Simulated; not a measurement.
# CsSbAg5S2, revPBE: a self-consistent calculation at fixed positions

Program: an electronic-structure code (development build), plane waves with its own PAW datasets. The cell is a known structure type with other elements put in, at an estimated volume. It was generated, and needn't be a real material.

## Input

Lengths are in Å, energies in eV and positions fractional. Keys for the starting density, mixing and convergence are left out.

```yaml
crystal:
  lattice:
    - [4.254339, 0.0, 0.0]
    - [0.0, 4.254339, 0.0]
    - [0.0, 0.0, 11.087896]
  atoms:
    - { symbol: Cs, position: [0.5, 0.5, 0.5] }
    - { symbol: Sb, position: [0.5, 0.5, 0.0] }
    - { symbol: Ag, position: [0.0, 0.0, 0.0] }
    - { symbol: Ag, position: [0.0, 0.5, 0.19644] }
    - { symbol: Ag, position: [0.5, 0.0, 0.19644] }
    - { symbol: Ag, position: [0.0, 0.5, 0.80356] }
    - { symbol: Ag, position: [0.5, 0.0, 0.80356] }
    - { symbol: S, position: [0.0, 0.0, 0.31865] }
    - { symbol: S, position: [0.0, 0.0, 0.68135] }
kpoints:
  mp_grid: { grid: [4, 4, 2], shift: [0.0, 0.0, 0.0] }
magnetization:
  spin_polarized: false
scf:
  occupations: { method: fermi_dirac, width: 0.1019 }
  lower_state_search: "off"
hamiltonian:
  pseudopotentials: { kind: paw }
  xc: revpbe
basis:
  ecutwfc: 420
```

## Result

- Free energy: -51960.9055 eV per cell, -5773.4339 eV per atom (its zero depends on the PAW datasets)
- Energy extrapolated to zero smearing: -51960.8951 eV per cell
- Valence electrons: 131
- k-points at the start of the run: 12
- Spin: not polarised

Electrons near each atom are the smooth valence density's integral over a sphere (radii in Å: Cs 1.40, Sb 1.40, Ag 1.40, S 1.32). The spheres may overlap, only waves up to 11 Å⁻¹ are summed, and the values aren't ionic charges.

| Atom | Electrons |
|---|---|
| Cs 1 | 6.71 |
| Sb 2 | 13.05 |
| Ag 3 | 18.01 |
| Ag 4 | 18.09 |
| Ag 5 | 18.09 |
| Ag 6 | 18.09 |
| Ag 7 | 18.09 |
| S 8 | 5.37 |
| S 9 | 5.37 |

Long-wave Fourier components of the smooth valence density, as its integral over the cell times exp(-iG·r), in electrons:

| h k l | d, Å | Re | Im |
|---|---|---|---|
| 0 0 1 | 11.088 | 44.0 | 0.00 |
| 0 0 2 | 5.544 | -22.9 | 0.00 |
| 0 1 0 | 4.254 | 7.26 | 0.00 |
| 1 0 0 | 4.254 | 7.26 | 0.00 |
| 0 1 1 | 3.972 | 5.47 | 0.00 |
| 0 1 -1 | 3.972 | 5.47 | 0.00 |
| 1 0 1 | 3.972 | 5.47 | 0.00 |
| 1 0 -1 | 3.972 | 5.47 | 0.00 |
| 0 0 3 | 3.696 | -21.4 | 0.00 |
| 0 1 2 | 3.375 | -3.80 | 0.00 |
| 0 1 -2 | 3.375 | -3.80 | 0.00 |
| 1 0 2 | 3.375 | -3.80 | 0.00 |
| 1 0 -2 | 3.375 | -3.80 | 0.00 |
| 1 1 0 | 3.008 | -20.8 | 0.00 |

This state isn't known to be the ground state.
